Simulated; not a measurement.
# Sc2Fe2O6, r2SCAN: a self-consistent calculation at fixed positions

Program: an electronic-structure code (development build), plane waves with its own PAW datasets. The cell is strained, with displaced atoms. It was generated, and needn't be a real material.

## Input

Lengths are in Å, energies in eV and positions fractional. Keys for the starting density, mixing and convergence are left out.

```yaml
crystal:
  lattice:
    - [2.589675, 4.527231, 0.017021]
    - [-2.522324, 4.488346, -0.066235]
    - [0.051973, -3.030588, 4.577786]
  atoms:
    - { symbol: Sc, position: [0.212312, 0.210496, 0.63407] }
    - { symbol: Sc, position: [0.708119, 0.711332, 0.136491] }
    - { symbol: Fe, position: [0.000391, 0.003213, 0.001137] }
    - { symbol: Fe, position: [0.50447, 0.497671, 0.499132] }
    - { symbol: O, position: [0.127285, 0.399752, 0.313129] }
    - { symbol: O, position: [0.79157, 0.124104, 0.317372] }
    - { symbol: O, position: [0.394345, 0.793499, 0.318711] }
    - { symbol: O, position: [0.292026, 0.907, 0.811554] }
    - { symbol: O, position: [0.901362, 0.616921, 0.800635] }
    - { symbol: O, position: [0.636515, 0.285128, 0.824446] }
kpoints:
  mp_grid: { grid: [4, 4, 4], shift: [0.5, 0.5, 0.5] }
magnetization:
  spin_polarized: false
scf:
  occupations: { method: fermi_dirac }
  lower_state_search: "off"
hamiltonian:
  pseudopotentials: { kind: paw }
  xc: r2scan
basis:
  ecutwfc: 500
```

## Result

- Free energy: -16672.5963 eV per cell, -1667.2596 eV per atom (its zero depends on the PAW datasets)
- Energy extrapolated to zero smearing: -16672.4108 eV per cell
- Valence electrons: 90
- k-points at the start of the run: 32
- Spin: not polarised

Electrons near each atom are the smooth valence density's integral over a sphere (radii in Å: Sc 1.40, Fe 1.40, O 0.95). The spheres may overlap, only waves up to 11 Å⁻¹ are summed, and the values aren't ionic charges.

| Atom | Electrons |
|---|---|
| Sc 1 | 10.22 |
| Sc 2 | 10.03 |
| Fe 3 | 16.18 |
| Fe 4 | 16.23 |
| O 5 | 5.74 |
| O 6 | 5.77 |
| O 7 | 5.76 |
| O 8 | 5.74 |
| O 9 | 5.76 |
| O 10 | 5.76 |

Long-wave Fourier components of the smooth valence density, as the integral over the cell of the density times exp(-iG·r), in electrons:

| h k l | d, Å | Re | Im |
|---|---|---|---|
| 0 0 1 | 4.559 | -0.50 | -0.09 |
| 1 1 -1 | 4.295 | 0.00 | 0.50 |
| 1 0 0 | 4.282 | 0.17 | 0.29 |
| 0 1 0 | 4.162 | 0.28 | -0.89 |
| 0 1 -1 | 3.768 | 14.4 | 8.55 |
| 1 1 0 | 3.744 | 14.4 | -10.6 |
| 1 0 -1 | 3.706 | 14.4 | 8.85 |
| 1 0 1 | 2.748 | 24.3 | 9.69 |
| 1 1 -2 | 2.739 | 26.1 | -10.3 |
| 0 1 1 | 2.660 | 24.5 | 8.50 |
| 2 1 -1 | 2.608 | 21.0 | 0.01 |
| 1 2 -1 | 2.573 | 19.5 | -0.20 |
| 1 -1 0 | 2.555 | 19.3 | -0.18 |
| 0 1 -2 | 2.362 | -0.56 | -1.07 |

This state isn't known to be the ground state. Spin polarisation was switched off, and a magnetic state may lie much lower.
